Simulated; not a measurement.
# Ge2Zr2Se2, a composed functional: a self-consistent calculation at fixed positions

Program: an electronic-structure code (development build), plane waves with its own PAW datasets. The cell matches entry 1538436 of the Crystallography Open Database, at 1.042 times its volume per atom.

## Input

Lengths are in Å, energies in eV and positions fractional. Keys for the starting density, mixing and convergence are left out.

```yaml
crystal:
  lattice:
    - [3.741021, 0.0, 0.0]
    - [0.0, 3.741021, 0.0]
    - [0.0, 0.0, 8.353932]
  atoms:
    - { symbol: Ge, position: [0.0, 0.0, 0.0] }
    - { symbol: Ge, position: [0.5, 0.5, 0.0] }
    - { symbol: Zr, position: [0.0, 0.5, 0.268] }
    - { symbol: Zr, position: [0.5, 0.0, 0.732] }
    - { symbol: Se, position: [0.0, 0.5, 0.618] }
    - { symbol: Se, position: [0.5, 0.0, 0.382] }
kpoints:
  mp_grid: { grid: [5, 5, 2], shift: [0.0, 0.0, 0.0] }
magnetization:
  spin_polarized: false
scf:
  occupations: { method: cold, width: 0.0344 }
  lower_state_search: "off"
hamiltonian:
  pseudopotentials: { kind: paw }
  xc: { exchange: b88, correlation: pbe }
basis:
  ecutwfc: 420
```

## Result

- Free energy: -27973.2663 eV per cell, -4662.2111 eV per atom (its zero depends on the PAW datasets)
- Energy extrapolated to zero smearing: -27973.2659 eV per cell
- Valence electrons: 84
- k-points at the start of the run: 12
- Spin: not polarised

Electrons near each atom are the smooth valence density's integral over a sphere (radii in Å: Ge 1.40, Zr 1.40, Se 1.40). The spheres may overlap, only waves up to 11 Å⁻¹ are summed, and the values aren't ionic charges.

| Atom | Electrons |
|---|---|
| Ge 1 | 13.17 |
| Ge 2 | 13.17 |
| Zr 3 | 9.97 |
| Zr 4 | 9.97 |
| Se 5 | 15.22 |
| Se 6 | 15.22 |

Long-wave Fourier components of the smooth valence density, as its integral over the cell times exp(-iG·r), in electrons:

| h k l | d, Å | Re | Im |
|---|---|---|---|
| 0 0 1 | 8.354 | 1.74 | 0.00 |
| 0 0 2 | 4.177 | 9.27 | 0.00 |
| 0 1 1 | 3.414 | 0.00 | -2.48 |
| 0 1 -1 | 3.414 | 0.00 | 2.48 |
| 1 0 1 | 3.414 | 0.00 | 2.48 |
| 1 0 -1 | 3.414 | 0.00 | -2.48 |
| 0 1 2 | 2.787 | 0.00 | 18.3 |
| 0 1 -2 | 2.787 | 0.00 | -18.3 |
| 1 0 2 | 2.787 | 0.00 | -18.3 |
| 1 0 -2 | 2.787 | 0.00 | 18.3 |
| 0 0 3 | 2.785 | 34.4 | 0.00 |
| 1 1 0 | 2.645 | -12.0 | 0.00 |
| 1 -1 0 | 2.645 | -12.0 | 0.00 |
| 1 1 1 | 2.522 | 32.6 | 0.00 |

This state isn't known to be the ground state.
